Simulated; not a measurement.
# Te2Rb4O6, PBE: a self-consistent calculation at fixed positions

Program: an electronic-structure code (development build), plane waves with its own PAW datasets. The cell is a slab in vacuum. It was generated, and needn't be a real material.

## Input

Lengths are in Å, energies in eV and positions fractional. Keys for the starting density, mixing and convergence are left out.

```yaml
crystal:
  lattice:
    - [7.705454, 0.0, 0.0]
    - [-0.164367, -6.600974, 0.0]
    - [0.0, 0.0, 22.01144401]
  atoms:
    - { symbol: Te, position: [0.644488, 0.639909, 0.38849735] }
    - { symbol: Te, position: [0.378363, 0.132832, 0.47511942] }
    - { symbol: Rb, position: [0.882735, 0.157728, 0.46867004] }
    - { symbol: Rb, position: [0.120415, 0.63546, 0.38616276] }
    - { symbol: O, position: [0.549268, 0.288977, 0.49713521] }
    - { symbol: O, position: [0.462874, 0.003158, 0.61383724] }
    - { symbol: Rb, position: [0.513494, 0.670046, 0.55825963] }
    - { symbol: Rb, position: [0.999807, 0.6626, 0.56415236] }
    - { symbol: O, position: [0.802431, 0.367206, 0.60517413] }
    - { symbol: O, position: [0.212997, 0.144163, 0.39951015] }
    - { symbol: O, position: [0.221599, 0.917926, 0.50429228] }
    - { symbol: O, position: [0.783499, 0.637126, 0.46495858] }
kpoints:
  mp_grid: { grid: [3, 3, 1], shift: [0.5, 0.0, 0.0] }
magnetization:
  spin_polarized: false
scf:
  occupations: { method: fermi_dirac }
  lower_state_search: "off"
hamiltonian:
  pseudopotentials: { kind: paw }
  xc: pbe
efield:
  axis: 3
  dipole_correction: true
  amplitude: -0.191
basis:
  ecutwfc: 420
```

## Result

- Free energy: -30422.6914 eV per cell, -2535.2243 eV per atom (its zero depends on the PAW datasets)
- Energy extrapolated to zero smearing: -30422.3583 eV per cell
- Valence electrons: 104
- k-points at the start of the run: 5
- Spin: not polarised

Electrons near each atom are the smooth valence density's integral over a sphere (radii in Å: Te 1.40, Rb 1.40, O 0.95). The spheres may overlap, only waves up to 11 Å⁻¹ are summed, and the values aren't ionic charges.

| Atom | Electrons |
|---|---|
| Te 1 | 14.09 |
| Te 2 | 14.75 |
| Rb 3 | 7.45 |
| Rb 4 | 7.43 |
| O 5 | 5.73 |
| O 6 | 5.24 |
| Rb 7 | 7.48 |
| Rb 8 | 7.48 |
| O 9 | 5.26 |
| O 10 | 5.45 |
| O 11 | 5.57 |
| O 12 | 5.55 |

Long-wave Fourier components of the smooth valence density, as its integral over the cell times exp(-iG·r), in electrons:

| h k l | d, Å | Re | Im |
|---|---|---|---|
| 0 0 1 | 22.011 | -91.1 | -10.5 |
| 0 0 2 | 11.006 | 58.9 | 15.9 |
| 1 0 0 | 7.703 | -13.9 | 2.53 |
| 0 0 3 | 7.337 | -22.3 | -14.4 |
| 1 0 1 | 7.271 | 11.0 | -1.82 |
| 1 0 -1 | 7.271 | 13.8 | -0.45 |
| 0 1 0 | 6.601 | -2.28 | 5.10 |
| 0 1 1 | 6.323 | 3.78 | 1.89 |
| 0 1 -1 | 6.323 | -4.00 | -6.48 |
| 1 0 2 | 6.311 | -6.46 | -1.57 |
| 1 0 -2 | 6.311 | -10.9 | -2.96 |
| 0 1 2 | 5.661 | 2.57 | -8.95 |
| 0 1 -2 | 5.661 | 9.33 | -0.08 |
| 0 0 4 | 5.503 | -3.67 | 8.47 |

This state isn't known to be the ground state.
